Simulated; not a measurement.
# Ba2Hg2Ge2Se8, r2SCAN: a self-consistent calculation at fixed positions

Program: an electronic-structure code (development build), plane waves with its own PAW datasets. The cell is strained, with displaced atoms. It was generated, and needn't be a real material.

## Input

Lengths are in Å, energies in eV and positions fractional. Keys for the starting density, mixing and convergence are left out.

```yaml
crystal:
  lattice:
    - [-11.138979, -0.059722, -0.149684]
    - [0.015179, -5.736906, 3.18684]
    - [0.073723, 5.687727, 3.105672]
  atoms:
    - { symbol: Ba, position: [0.001152, 0.997937, 0.995548] }
    - { symbol: Ba, position: [0.50217, 0.011509, 0.984784] }
    - { symbol: Hg, position: [0.745494, 0.587269, 0.250811] }
    - { symbol: Hg, position: [0.252284, 0.255962, 0.603626] }
    - { symbol: Ge, position: [0.753169, 0.265584, 0.699839] }
    - { symbol: Ge, position: [0.253875, 0.689506, 0.255463] }
    - { symbol: Se, position: [0.414598, 0.923514, 0.464893] }
    - { symbol: Se, position: [0.57698, 0.469762, 0.936446] }
    - { symbol: Se, position: [0.087586, 0.923146, 0.476076] }
    - { symbol: Se, position: [0.914982, 0.469644, 0.926586] }
    - { symbol: Se, position: [0.750537, 0.88482, 0.700161] }
    - { symbol: Se, position: [0.245287, 0.700223, 0.898787] }
    - { symbol: Se, position: [0.745646, 0.17525, 0.304054] }
    - { symbol: Se, position: [0.251716, 0.320451, 0.188145] }
kpoints:
  mp_grid: { grid: [2, 3, 4], shift: [0.0, 0.5, 0.0] }
magnetization:
  spin_polarized: false
scf:
  occupations: { method: methfessel_paxton, width: 0.0299 }
  lower_state_search: "off"
hamiltonian:
  pseudopotentials: { kind: paw }
  xc: r2scan
basis:
  ecutwfc: 500
```

## Result

- Free energy: -92027.8340 eV per cell, -6573.4167 eV per atom (its zero depends on the PAW datasets)
- Energy extrapolated to zero smearing: -92027.8340 eV per cell
- Valence electrons: 216
- k-points at the start of the run: 14
- Spin: not polarised

Electrons near each atom are the smooth valence density's integral over a sphere (radii in Å: Ba 1.40, Hg 1.40, Ge 1.40, Se 1.40). The spheres may overlap, only waves up to 11 Å⁻¹ are summed, and the values aren't ionic charges.

| Atom | Electrons |
|---|---|
| Ba 1 | 7.34 |
| Ba 2 | 7.35 |
| Hg 3 | 18.68 |
| Hg 4 | 18.64 |
| Ge 5 | 13.20 |
| Ge 6 | 13.38 |
| Se 7 | 15.21 |
| Se 8 | 15.10 |
| Se 9 | 15.11 |
| Se 10 | 15.19 |
| Se 11 | 15.14 |
| Se 12 | 15.18 |
| Se 13 | 15.12 |
| Se 14 | 15.20 |

Long-wave Fourier components of the smooth valence density, as its integral over the cell times exp(-iG·r), in electrons:

| h k l | d, Å | Re | Im |
|---|---|---|---|
| 1 0 0 | 11.135 | -1.45 | -0.87 |
| 0 1 -1 | 5.712 | -52.7 | -3.29 |
| 2 0 0 | 5.568 | -73.4 | -0.36 |
| 0 1 0 | 5.546 | -3.26 | -4.22 |
| 0 0 1 | 5.475 | 1.35 | -4.48 |
| 1 1 -1 | 5.104 | 17.6 | 4.40 |
| 1 -1 1 | 5.060 | -15.2 | 1.54 |
| 1 -1 0 | 5.003 | -9.87 | -10.3 |
| 1 0 -1 | 4.971 | 9.12 | 8.33 |
| 1 1 0 | 4.927 | 10.9 | -8.32 |
| 1 0 1 | 4.857 | -9.40 | 13.3 |
| 2 1 -1 | 4.008 | -5.25 | -2.81 |
| 2 -1 0 | 3.967 | 18.9 | -13.6 |
| 2 -1 1 | 3.966 | -2.92 | -1.15 |

This state isn't known to be the ground state.
